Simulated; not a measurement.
# As4V2, LDA with spin-orbit coupling: a self-consistent calculation at fixed positions

Program: an electronic-structure code (development build), plane waves with its own PAW datasets. The cell is a known structure type with other elements put in, at an estimated volume. It was generated, and needn't be a real material.

## Input

Lengths are in Å, energies in eV and positions fractional. Keys for the starting density, mixing and convergence are left out.

```yaml
crystal:
  lattice:
    - [-4.81103, 0.0, 0.0]
    - [0.0, 0.0, 4.940448]
    - [0.0, 4.356016, 2.470224]
  atoms:
    - { symbol: As, position: [0.5, 0.83, 0.34] }
    - { symbol: As, position: [0.5, 0.17, 0.66] }
    - { symbol: As, position: [0.0, 0.39, 0.34] }
    - { symbol: As, position: [0.0, 0.73, 0.66] }
    - { symbol: V, position: [0.0, 0.06, 0.0] }
    - { symbol: V, position: [0.5, 0.5, 0.0] }
kpoints:
  mp_grid: { grid: [4, 4, 4], shift: [0.0, 0.0, 0.5] }
magnetization:
  noncollinear: true
  spin_orbit: true
scf:
  occupations: { method: fermi_dirac }
hamiltonian:
  pseudopotentials: { kind: paw_fr }
  xc: lda
basis:
  ecutwfc: 420
```

## Result

- Free energy: -24816.0660 eV per cell, -4136.0110 eV per atom (its zero depends on the PAW datasets)
- Energy extrapolated to zero smearing: -24815.9870 eV per cell
- Valence electrons: 86
- k-points at the start of the run: 18
- Spin: spinor wavefunctions, with every site's spin moment under 0.01 μB

Electrons near each atom are the smooth valence density's integral over a sphere (radii in Å: As 1.40, V 1.40). The spheres may overlap, only waves up to 11 Å⁻¹ are summed, and the values aren't ionic charges.

| Atom | Electrons |
|---|---|
| As 1 | 14.02 |
| As 2 | 14.02 |
| As 3 | 14.02 |
| As 4 | 14.02 |
| V 5 | 11.89 |
| V 6 | 11.89 |

Long-wave Fourier components of the smooth valence density, as its integral over the cell times exp(-iG·r), in electrons:

| h k l | d, Å | Re | Im |
|---|---|---|---|
| 0 0 1 | 4.356 | -5.42 | 0.00 |
| 0 1 0 | 4.298 | 0.09 | 0.48 |
| 0 1 1 | 4.298 | 0.09 | 0.48 |
| 1 1 0 | 3.205 | -2.66 | 0.51 |
| 1 1 1 | 3.205 | -2.66 | 0.51 |
| 1 -1 0 | 3.205 | -2.66 | -0.51 |
| 1 -1 -1 | 3.205 | -2.66 | -0.51 |
| 0 1 2 | 2.503 | -1.73 | -9.08 |
| 0 1 -1 | 2.503 | -1.73 | -9.08 |
| 0 2 1 | 2.470 | 42.3 | -16.7 |
| 2 0 0 | 2.405 | 47.8 | 0.00 |
| 1 1 2 | 2.221 | 42.7 | -8.15 |
| 1 1 -1 | 2.221 | 42.7 | -8.15 |
| 1 -1 1 | 2.221 | 42.7 | 8.15 |

This state isn't known to be the ground state.
